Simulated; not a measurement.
# P4Ni4Eu2, PBE: a self-consistent calculation at fixed positions

Program: an electronic-structure code (development build), plane waves with its own PAW datasets. The cell is strained, with displaced atoms. It was generated, and needn't be a real material.

## Input

Lengths are in Å, energies in eV and positions fractional. Keys for the starting density, mixing and convergence are left out.

```yaml
crystal:
  lattice:
    - [-2.148783, 5.843559, 4.885453]
    - [3.931206, -0.081345, -0.050873]
    - [1.986093, 1.914953, -4.912065]
  atoms:
    - { symbol: P, position: [0.182319, 0.391725, 0.36845] }
    - { symbol: P, position: [0.689749, 0.407721, 0.927424] }
    - { symbol: P, position: [0.285053, 0.664851, 0.038986] }
    - { symbol: P, position: [0.799905, 0.637222, 0.589653] }
    - { symbol: Ni, position: [0.351988, 0.284828, 0.84565] }
    - { symbol: Ni, position: [0.864263, 0.243303, 0.38612] }
    - { symbol: Ni, position: [0.144939, 0.723127, 0.614232] }
    - { symbol: Ni, position: [0.617872, 0.768653, 0.127945] }
    - { symbol: Eu, position: [0.011701, 0.97361, 0.005389] }
    - { symbol: Eu, position: [0.534114, 0.020106, 0.519628] }
kpoints:
  mp_grid: { grid: [3, 5, 4], shift: [0.5, 0.0, 0.5] }
magnetization:
  spin_polarized: false
scf:
  occupations: { method: fermi_dirac }
  lower_state_search: "off"
hamiltonian:
  pseudopotentials: { kind: paw }
  xc: pbe
basis:
  ecutwfc: 420
```

## Result

- Free energy: -43909.9255 eV per cell, -4390.9925 eV per atom (its zero depends on the PAW datasets)
- Energy extrapolated to zero smearing: -43909.1291 eV per cell
- Valence electrons: 126
- k-points at the start of the run: 30
- Spin: not polarised

Electrons near each atom are the smooth valence density's integral over a sphere (radii in Å: P 1.39, Ni 1.38, Eu 1.40). The spheres may overlap, only waves up to 11 Å⁻¹ are summed, and the values aren't ionic charges.

| Atom | Electrons |
|---|---|
| P 1 | 5.00 |
| P 2 | 4.96 |
| P 3 | 5.18 |
| P 4 | 5.03 |
| Ni 5 | 17.86 |
| Ni 6 | 17.90 |
| Ni 7 | 17.93 |
| Ni 8 | 17.82 |
| Eu 9 | 15.00 |
| Eu 10 | 14.91 |

Long-wave Fourier components of the smooth valence density, as the integral over the cell of the density times exp(-iG·r), in electrons:

| h k l | d, Å | Re | Im |
|---|---|---|---|
| 1 0 0 | 7.187 | -0.23 | -0.71 |
| 0 0 1 | 5.002 | -2.71 | 2.93 |
| 1 0 -1 | 4.879 | -34.7 | -1.43 |
| 1 -1 -1 | 3.676 | 20.8 | -3.70 |
| 1 0 1 | 3.612 | 19.7 | -5.60 |
| 0 1 0 | 3.612 | 12.0 | 1.63 |
| 2 0 0 | 3.594 | 5.01 | -7.64 |
| 1 -1 0 | 3.494 | -2.23 | 6.97 |
| 2 0 -1 | 3.476 | 6.58 | 4.74 |
| 0 1 1 | 3.409 | 2.81 | 0.69 |
| 2 -1 -1 | 3.152 | 4.83 | -9.97 |
| 1 1 0 | 3.013 | 1.08 | 6.72 |
| 2 -1 0 | 2.819 | -26.7 | -8.73 |
| 1 1 1 | 2.703 | -29.8 | -5.44 |

This state isn't known to be the ground state. Spin polarisation was switched off, and a magnetic state may lie much lower.
